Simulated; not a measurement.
# VH2, PBE: a self-consistent calculation at fixed positions

Program: an electronic-structure code (development build), plane waves with its own PAW datasets. The cell is a known structure type with other elements put in, then strained and with its atoms displaced. It was generated, and needn't be a real material.

## Input

Lengths are in Å, energies in eV and positions fractional. Keys for the starting density, mixing and convergence are left out.

```yaml
crystal:
  lattice:
    - [0.021214, 2.194883, 2.213117]
    - [2.140992, 0.137992, 2.096339]
    - [2.317804, 2.254916, -0.038819]
  atoms:
    - { symbol: V, position: [0.930627, 0.101464, 0.953338] }
    - { symbol: H, position: [0.197877, 0.260939, 0.256246] }
    - { symbol: H, position: [0.729029, 0.76927, 0.69469] }
kpoints:
  mp_grid: { grid: [7, 8, 7], shift: [0.5, 0.0, 0.0] }
magnetization:
  spin_polarized: false
scf:
  occupations: { method: fermi_dirac }
  lower_state_search: "off"
hamiltonian:
  pseudopotentials: { kind: paw }
  xc: pbe
basis:
  ecutwfc: 420
```

## Result

- Free energy: -2944.3430 eV per cell, -981.4477 eV per atom (its zero depends on the PAW datasets)
- Energy extrapolated to zero smearing: -2944.3128 eV per cell
- Valence electrons: 15
- k-points at the start of the run: 197
- Spin: not polarised

Electrons near each atom are the smooth valence density's integral over a sphere (radii in Å: V 1.40, H 0.66). The spheres may overlap, only waves up to 11 Å⁻¹ are summed, and the values aren't ionic charges.

| Atom | Electrons |
|---|---|
| V 1 | 12.42 |
| H 2 | 0.72 |
| H 3 | 0.77 |

Long-wave Fourier components of the smooth valence density, as its integral over the cell times exp(-iG·r), in electrons:

| h k l | d, Å | Re | Im |
|---|---|---|---|
| 0 0 1 | 2.620 | 6.93 | 2.14 |
| 1 1 1 | 2.563 | 7.38 | 0.68 |
| 1 0 0 | 2.529 | 6.67 | 3.10 |
| 0 1 0 | 2.354 | 5.38 | -3.99 |
| 0 1 1 | 2.208 | 4.98 | -2.23 |
| 1 1 0 | 2.169 | 5.13 | -1.40 |
| 1 0 1 | 2.148 | 3.68 | 3.76 |
| 1 1 2 | 1.616 | 4.53 | 1.88 |
| 1 0 -1 | 1.607 | 4.81 | 0.64 |
| 2 1 1 | 1.558 | 4.01 | 2.33 |
| 0 1 -1 | 1.496 | 2.76 | -3.10 |
| 1 2 1 | 1.493 | 3.70 | -1.80 |
| 1 -1 0 | 1.473 | 2.23 | 3.33 |
| 0 1 2 | 1.385 | 3.38 | -0.15 |

This state isn't known to be the ground state.
